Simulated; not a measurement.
# La2F2O2, PBE: a self-consistent calculation at fixed positions

Program: an electronic-structure code (development build), plane waves with its own PAW datasets. The cell is a crystal's, with a point defect. It was generated, and needn't be a real material.

## Input

Lengths are in Å, energies in eV and positions fractional. Keys for the starting density, mixing and convergence are left out.

```yaml
crystal:
  lattice:
    - [4.136033, 0.025713, 0.000913]
    - [0.025713, 4.133441, -0.026723]
    - [0.001303, -0.038137, 6.176781]
  atoms:
    - { symbol: La, position: [0.478291, 0.948376, 0.782866] }
    - { symbol: La, position: [0.96018, 0.487673, 0.210966] }
    - { symbol: F, position: [0.992535, 0.968368, 0.48219] }
    - { symbol: O, position: [0.468654, 0.478492, 0.502106] }
    - { symbol: O, position: [0.018336, 0.0405, 0.974909] }
    - { symbol: F, position: [0.5556, 0.487218, 0.008989] }
kpoints:
  mp_grid: { grid: [4, 4, 3], shift: [0.0, 0.5, 0.5] }
magnetization:
  spin_polarized: false
scf:
  occupations: { method: fermi_dirac }
  lower_state_search: "off"
hamiltonian:
  pseudopotentials: { kind: paw }
  xc: pbe
basis:
  ecutwfc: 420
```

## Result

- Free energy: -15261.8712 eV per cell, -2543.6452 eV per atom (its zero depends on the PAW datasets)
- Energy extrapolated to zero smearing: -15261.8712 eV per cell
- Valence electrons: 48
- k-points at the start of the run: 24
- Spin: not polarised

Electrons near each atom are the smooth valence density's integral over a sphere (radii in Å: La 1.40, F 0.96, O 0.95). The spheres may overlap, only waves up to 11 Å⁻¹ are summed, and the values aren't ionic charges.

| Atom | Electrons |
|---|---|
| La 1 | 8.17 |
| La 2 | 8.25 |
| F 3 | 6.68 |
| O 4 | 5.52 |
| O 5 | 5.69 |
| F 6 | 6.80 |

Long-wave Fourier components of the smooth valence density, as the integral over the cell of the density times exp(-iG·r), in electrons:

| h k l | d, Å | Re | Im |
|---|---|---|---|
| 0 0 1 | 6.176 | 3.36 | -0.06 |
| 1 0 0 | 4.136 | 0.38 | 1.43 |
| 0 1 0 | 4.133 | -0.49 | 0.13 |
| 0 1 -1 | 3.455 | -0.46 | -11.8 |
| 1 0 1 | 3.437 | 0.70 | -6.85 |
| 1 0 -1 | 3.436 | -3.44 | 11.4 |
| 0 1 1 | 3.415 | -3.65 | 7.75 |
| 0 0 2 | 3.088 | 12.6 | 1.67 |
| 1 1 0 | 2.942 | 11.8 | -3.33 |
| 1 -1 0 | 2.905 | 11.7 | -2.13 |
| 1 1 -1 | 2.665 | -2.16 | -6.01 |
| 1 1 1 | 2.647 | -0.73 | -6.05 |
| 1 -1 1 | 2.639 | -3.32 | -1.21 |
| 1 -1 -1 | 2.620 | -0.38 | -0.92 |

This state isn't known to be the ground state.
